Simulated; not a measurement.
# AuLi2Hg, a composed functional: a self-consistent calculation at fixed positions

Program: an electronic-structure code (development build), plane waves with its own PAW datasets. The cell is a known structure type with other elements put in, then strained and with its atoms displaced. It was generated, and needn't be a real material.

## Input

Lengths are in Å, energies in eV and positions fractional. Keys for the starting density, mixing and convergence are left out.

```yaml
crystal:
  lattice:
    - [0.139003, 3.093671, 3.211543]
    - [3.300667, -0.008227, 3.358772]
    - [3.249188, 3.189421, 0.043252]
  atoms:
    - { symbol: Au, position: [0.731961, 0.745066, 0.776978] }
    - { symbol: Li, position: [0.495, 0.498953, 0.491749] }
    - { symbol: Hg, position: [0.99178, 0.995815, 0.014324] }
    - { symbol: Li, position: [0.277439, 0.233947, 0.24215] }
kpoints:
  mp_grid: { grid: [5, 5, 5], shift: [0.5, 0.0, 0.0] }
magnetization:
  spin_polarized: false
scf:
  occupations: { method: fermi_dirac }
  lower_state_search: "off"
hamiltonian:
  pseudopotentials: { kind: paw }
  xc: { exchange: { pbe: 0.53, rpw86: 0.47 }, correlation: pbe }
basis:
  ecutwfc: 420
```

## Result

- Free energy: -27450.4933 eV per cell, -6862.6233 eV per atom (its zero depends on the PAW datasets)
- Energy extrapolated to zero smearing: -27450.4672 eV per cell
- Valence electrons: 45
- k-points at the start of the run: 63
- Spin: not polarised

Electrons near each atom are the smooth valence density's integral over a sphere (radii in Å: Au 1.40, Li 1.40, Hg 1.40). The spheres may overlap, only waves up to 11 Å⁻¹ are summed, and the values aren't ionic charges.

| Atom | Electrons |
|---|---|
| Au 1 | 17.91 |
| Li 2 | 2.77 |
| Hg 3 | 18.74 |
| Li 4 | 2.77 |

Long-wave Fourier components of the smooth valence density, as its integral over the cell times exp(-iG·r), in electrons:

| h k l | d, Å | Re | Im |
|---|---|---|---|
| 0 1 0 | 3.774 | 12.3 | 12.2 |
| 1 1 1 | 3.763 | 12.2 | -12.1 |
| 0 0 1 | 3.700 | 14.8 | 10.0 |
| 1 0 0 | 3.553 | 10.2 | 11.9 |
| 1 1 0 | 3.258 | 0.88 | -0.54 |
| 0 1 1 | 3.200 | 0.90 | 0.68 |
| 1 0 1 | 3.143 | 0.80 | 0.61 |
| 1 2 1 | 2.354 | 21.9 | 0.47 |
| 0 1 -1 | 2.301 | 21.1 | 2.83 |
| 1 1 2 | 2.276 | 20.8 | -2.33 |
| 2 1 1 | 2.225 | 20.4 | 0.98 |
| 1 0 -1 | 2.218 | 19.9 | 3.20 |
| 1 -1 0 | 2.211 | 20.2 | 0.53 |
| 1 2 0 | 2.001 | 7.39 | -4.69 |

This state isn't known to be the ground state.
